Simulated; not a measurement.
# Pb2Ga2Sb4As, PBEsol: a self-consistent calculation at fixed positions

Program: an electronic-structure code (development build), plane waves with its own PAW datasets. The cell is a crystal's, with a point defect. It was generated, and needn't be a real material.

## Input

Lengths are in Å, energies in eV and positions fractional. Keys for the starting density, mixing and convergence are left out.

```yaml
crystal:
  lattice:
    - [4.360432, -0.03298, -0.063204]
    - [2.264769, -11.176893, -0.206514]
    - [0.063544, -0.068592, -4.500356]
  atoms:
    - { symbol: Pb, position: [0.150204, 0.716905, 0.743064] }
    - { symbol: Pb, position: [0.882384, 0.264905, 0.231141] }
    - { symbol: Ga, position: [0.166553, 0.000629, 0.98458] }
    - { symbol: Ga, position: [0.834334, 0.004079, 0.483193] }
    - { symbol: Sb, position: [0.441257, 0.182397, 0.708939] }
    - { symbol: Sb, position: [0.612511, 0.802394, 0.276792] }
    - { symbol: Sb, position: [0.759346, 0.506639, 0.735121] }
    - { symbol: Sb, position: [0.262862, 0.506652, 0.262578] }
    - { symbol: As, position: [0.676863, 0.62177, 0.173045] }
kpoints:
  mp_grid: { grid: [4, 2, 4], shift: [0.0, 0.0, 0.0] }
magnetization:
  spin_polarized: false
scf:
  occupations: { method: fermi_dirac }
  lower_state_search: "off"
hamiltonian:
  pseudopotentials: { kind: paw }
  xc: pbesol
basis:
  ecutwfc: 420
```

## Result

- Free energy: -61436.1242 eV per cell, -6826.2360 eV per atom (its zero depends on the PAW datasets)
- Energy extrapolated to zero smearing: -61436.0671 eV per cell
- Valence electrons: 129
- k-points at the start of the run: 20
- Spin: not polarised

Electrons near each atom are the smooth valence density's integral over a sphere (radii in Å: Pb 1.40, Ga 1.40, Sb 1.40, As 1.40). The spheres may overlap, only waves up to 11 Å⁻¹ are summed, and the values aren't ionic charges.

| Atom | Electrons |
|---|---|
| Pb 1 | 12.05 |
| Pb 2 | 11.95 |
| Ga 3 | 11.85 |
| Ga 4 | 11.96 |
| Sb 5 | 13.12 |
| Sb 6 | 13.54 |
| Sb 7 | 13.29 |
| Sb 8 | 13.28 |
| As 9 | 15.05 |

Long-wave Fourier components of the smooth valence density, as its integral over the cell times exp(-iG·r), in electrons:

| h k l | d, Å | Re | Im |
|---|---|---|---|
| 0 1 0 | 11.156 | -7.34 | 11.1 |
| 0 2 0 | 5.578 | 8.68 | -20.1 |
| 0 0 1 | 4.497 | -0.37 | -11.1 |
| 1 1 0 | 4.290 | 2.50 | -10.1 |
| 1 0 0 | 4.266 | -0.75 | 12.6 |
| 0 1 1 | 4.216 | 4.33 | 10.6 |
| 0 1 -1 | 4.128 | -12.0 | -4.06 |
| 1 2 0 | 3.784 | 10.5 | 4.59 |
| 1 -1 0 | 3.737 | 9.21 | -2.07 |
| 0 3 0 | 3.719 | -3.76 | 8.88 |
| 0 2 1 | 3.555 | 9.51 | -1.84 |
| 0 2 -1 | 3.450 | -7.52 | -4.72 |
| 1 1 1 | 3.158 | -10.2 | -19.5 |
| 1 3 0 | 3.141 | 12.5 | 1.37 |

This state isn't known to be the ground state.
